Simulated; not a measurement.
# Si2Ag2Gd, PBE with spin-orbit coupling: a self-consistent calculation at fixed positions

Program: an electronic-structure code (development build), plane waves with its own PAW datasets. The cell is strained, with displaced atoms. It was generated, and needn't be a real material.

## Input

Lengths are in Å, energies in eV and positions fractional. Keys for the starting density, mixing and convergence are left out.

```yaml
crystal:
  lattice:
    - [-0.05617, 4.422477, -0.002427]
    - [4.181828, -0.05617, -0.033072]
    - [2.105489, 2.186284, -5.392814]
  atoms:
    - { symbol: Si, position: [0.361408, 0.375885, 0.245077] }
    - { symbol: Si, position: [0.580209, 0.645707, 0.748059] }
    - { symbol: Ag, position: [0.767517, 0.257, 0.493958] }
    - { symbol: Ag, position: [0.230993, 0.744213, 0.501142] }
    - { symbol: Gd, position: [0.98162, 2.8e-05, 0.03101], spin: 7, spin_axis: [0.34024, 0.35329, -0.87145] }
kpoints:
  mp_grid: { grid: [5, 5, 4], shift: [0.5, 0.0, 0.5] }
magnetization:
  noncollinear: true
  spin_orbit: true
scf:
  occupations: { method: fermi_dirac, width: 0.0245 }
hamiltonian:
  pseudopotentials: { kind: paw_fr }
  xc: pbe
basis:
  ecutwfc: 420
```

## Result

- Free energy: -25801.1937 eV per cell, -5160.2387 eV per atom (its zero depends on the PAW datasets)
- Energy extrapolated to zero smearing: -25801.1926 eV per cell
- Valence electrons: 64
- k-points at the start of the run: 100
- Spin: spinor wavefunctions
- Total spin moment of the cell: about (0.0, -3.5, -6.0) μB

Electrons near each atom are the smooth valence density's integral over a sphere (radii in Å: Si 1.40, Ag 1.40, Gd 1.40). The spheres may overlap, only waves up to 11 Å⁻¹ are summed, and the values aren't ionic charges. The spin moments are the program's own, under a smooth weight round each atom that overlaps its neighbours', so an atom can show some of a neighbour's spin and they needn't add up to the total.

| Atom | Electrons | Spin moment (x, y, z), μB |
|---|---|---|
| Si 1 | 3.39 | 0.00, 0.01, 0.01 |
| Si 2 | 3.35 | 0.00, 0.01, 0.01 |
| Ag 3 | 18.31 | 0.00, 0.00, 0.00 |
| Ag 4 | 18.30 | 0.00, 0.00, 0.00 |
| Gd 5 | 15.60 | -0.04, -3.31, -5.69 |

Long-wave Fourier components of the smooth valence density, as its integral over the cell times exp(-iG·r), in electrons:

| h k l | d, Å | Re | Im |
|---|---|---|---|
| 0 0 1 | 5.375 | -18.6 | -3.36 |
| 1 0 1 | 4.091 | 7.51 | -1.64 |
| 1 0 0 | 4.087 | 13.1 | 0.92 |
| 0 1 1 | 3.917 | 9.96 | -2.31 |
| 0 1 0 | 3.875 | 8.82 | 0.17 |
| 1 -1 0 | 3.078 | -13.0 | 1.58 |
| 1 1 1 | 2.999 | -12.7 | -0.93 |
| 1 0 2 | 2.786 | 12.2 | -2.29 |
| 1 0 -1 | 2.782 | 6.99 | 3.17 |
| 0 1 2 | 2.742 | 9.95 | -3.66 |
| 0 1 -1 | 2.699 | 11.7 | 1.69 |
| 0 0 2 | 2.687 | 30.2 | -2.94 |
| 1 -1 -1 | 2.683 | 32.1 | 2.74 |
| 1 -1 1 | 2.659 | 31.8 | -0.27 |

This state isn't known to be the ground state.
